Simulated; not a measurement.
# Si4O2N4Au, PBE: a self-consistent calculation at fixed positions

Program: an electronic-structure code (development build), plane waves with its own PAW datasets. The cell is a crystal's, with a point defect. It was generated, and needn't be a real material.

## Input

Lengths are in Å, energies in eV and positions fractional. Keys for the starting density, mixing and convergence are left out.

```yaml
crystal:
  lattice:
    - [4.763487, 2.89574, 0.024506]
    - [4.721601, -2.827757, 0.124032]
    - [-0.080695, 0.087754, -4.974332]
  atoms:
    - { symbol: Si, position: [0.321343, 0.026543, 0.731449] }
    - { symbol: Si, position: [0.668271, 0.972377, 0.22635] }
    - { symbol: Si, position: [0.970304, 0.717786, 0.680332] }
    - { symbol: Si, position: [0.029198, 0.337242, 0.271889] }
    - { symbol: O, position: [0.184361, 0.781989, 0.799422] }
    - { symbol: O, position: [0.817175, 0.271297, 0.292905] }
    - { symbol: "N", position: [0.341404, 0.076847, 0.339817] }
    - { symbol: "N", position: [0.61883, 0.9494, 0.82984] }
    - { symbol: "N", position: [0.870614, 0.670824, 0.383736] }
    - { symbol: "N", position: [0.157198, 0.288683, 0.862633] }
    - { symbol: Au, position: [0.661324, 0.305726, 0.807927] }
kpoints:
  mp_grid: { grid: [4, 4, 4], shift: [0.0, 0.5, 0.5] }
magnetization:
  spin_polarized: false
scf:
  occupations: { method: fermi_dirac }
  lower_state_search: "off"
hamiltonian:
  pseudopotentials: { kind: paw }
  xc: pbe
basis:
  ecutwfc: 420
```

## Result

- Free energy: -18360.3758 eV per cell, -1669.1251 eV per atom (its zero depends on the PAW datasets)
- Energy extrapolated to zero smearing: -18360.3458 eV per cell
- Valence electrons: 67
- k-points at the start of the run: 32
- Spin: not polarised

Electrons near each atom are the smooth valence density's integral over a sphere (radii in Å: Si 1.40, O 0.95, N 1.02, Au 1.40). The spheres may overlap, only waves up to 11 Å⁻¹ are summed, and the values aren't ionic charges.

| Atom | Electrons |
|---|---|
| Si 1 | 6.42 |
| Si 2 | 4.46 |
| Si 3 | 5.94 |
| Si 4 | 6.91 |
| O 5 | 5.91 |
| O 6 | 5.97 |
| N 7 | 5.19 |
| N 8 | 5.26 |
| N 9 | 5.43 |
| N 10 | 5.22 |
| Au 11 | 17.87 |

Long-wave Fourier components of the smooth valence density, as its integral over the cell times exp(-iG·r), in electrons:

| h k l | d, Å | Re | Im |
|---|---|---|---|
| 0 0 1 | 4.970 | 3.98 | 15.0 |
| 1 0 0 | 4.931 | -1.72 | 12.0 |
| 0 1 0 | 4.865 | 2.68 | -15.7 |
| 1 1 0 | 4.740 | 3.92 | 0.94 |
| 0 1 -1 | 3.561 | -3.33 | -4.19 |
| 1 0 1 | 3.525 | -4.76 | -7.15 |
| 1 1 -1 | 3.487 | 13.2 | -10.4 |
| 1 0 -1 | 3.477 | -3.24 | 7.81 |
| 0 1 1 | 3.398 | 2.95 | -6.74 |
| 1 1 1 | 3.376 | -1.64 | 14.2 |
| 1 -1 0 | 2.860 | -13.9 | -11.4 |
| 2 1 0 | 2.784 | -6.91 | 7.49 |
| 1 2 0 | 2.748 | -12.4 | -9.22 |
| 1 -1 1 | 2.518 | 1.95 | -1.81 |

This state isn't known to be the ground state.
